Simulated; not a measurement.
# PrGe6Pb6, PBE: a self-consistent calculation at fixed positions

Program: an electronic-structure code (development build), plane waves with its own PAW datasets. The cell is a known structure type with other elements put in, then strained and with its atoms displaced. It was generated, and needn't be a real material.

## Input

Lengths are in Å, energies in eV and positions fractional. Keys for the starting density, mixing and convergence are left out.

```yaml
crystal:
  lattice:
    - [3.125529, 5.30907, -0.032912]
    - [-2.993079, 5.2326, 0.004497]
    - [-0.058449, -0.025631, 9.582043]
  atoms:
    - { symbol: Pr, position: [0.053312, 0.947663, 0.018488] }
    - { symbol: Ge, position: [0.290557, 0.3537, 0.536148] }
    - { symbol: Ge, position: [0.741621, 0.583872, 0.488698] }
    - { symbol: Ge, position: [0.352699, 0.357329, 0.946684] }
    - { symbol: Ge, position: [0.686253, 0.693537, 0.013475] }
    - { symbol: Ge, position: [0.988791, 0.047114, 0.313765] }
    - { symbol: Ge, position: [0.035436, 0.017225, 0.634269] }
    - { symbol: Pb, position: [0.526664, 0.479283, 0.267362] }
    - { symbol: Pb, position: [0.513756, 0.945076, 0.219817] }
    - { symbol: Pb, position: [0.927334, 0.47395, 0.249157] }
    - { symbol: Pb, position: [0.00425, 0.51562, 0.73486] }
    - { symbol: Pb, position: [0.491996, 0.003734, 0.768415] }
    - { symbol: Pb, position: [0.577738, 0.476094, 0.726128] }
kpoints:
  mp_grid: { grid: [4, 4, 2], shift: [0.5, 0.0, 0.5] }
magnetization:
  spin_polarized: false
scf:
  occupations: { method: fermi_dirac }
  lower_state_search: "off"
hamiltonian:
  pseudopotentials: { kind: paw }
  xc: pbe
basis:
  ecutwfc: 420
```

## Result

- Free energy: -104130.3958 eV per cell, -8010.0304 eV per atom (its zero depends on the PAW datasets)
- Energy extrapolated to zero smearing: -104130.0617 eV per cell
- Valence electrons: 181
- k-points at the start of the run: 16
- Spin: not polarised

Electrons near each atom are the smooth valence density's integral over a sphere (radii in Å: Pr 1.40, Ge 1.40, Pb 1.40). The spheres may overlap, only waves up to 11 Å⁻¹ are summed, and the values aren't ionic charges.

| Atom | Electrons |
|---|---|
| Pr 1 | 10.39 |
| Ge 2 | 12.86 |
| Ge 3 | 13.02 |
| Ge 4 | 12.94 |
| Ge 5 | 13.09 |
| Ge 6 | 12.96 |
| Ge 7 | 12.61 |
| Pb 8 | 12.35 |
| Pb 9 | 12.33 |
| Pb 10 | 12.60 |
| Pb 11 | 12.36 |
| Pb 12 | 12.26 |
| Pb 13 | 12.24 |

Long-wave Fourier components of the smooth valence density, as its integral over the cell times exp(-iG·r), in electrons:

| h k l | d, Å | Re | Im |
|---|---|---|---|
| 0 0 1 | 9.581 | -3.41 | 1.63 |
| 1 0 0 | 5.349 | -4.76 | 8.97 |
| 1 1 0 | 5.269 | -12.4 | -16.8 |
| 0 1 0 | 5.234 | -19.4 | -3.70 |
| 0 0 2 | 4.791 | -19.3 | -7.93 |
| 1 0 -1 | 4.697 | -26.2 | 2.85 |
| 1 0 1 | 4.644 | -0.43 | -4.75 |
| 1 1 -1 | 4.627 | 6.61 | 15.1 |
| 0 1 1 | 4.608 | 14.4 | 6.59 |
| 1 1 1 | 4.607 | -20.2 | -0.17 |
| 0 1 -1 | 4.578 | 2.88 | 16.1 |
| 1 0 -2 | 3.592 | 3.02 | -1.06 |
| 1 1 -2 | 3.554 | -0.52 | 10.5 |
| 0 1 2 | 3.548 | -2.66 | 0.61 |

This state isn't known to be the ground state.
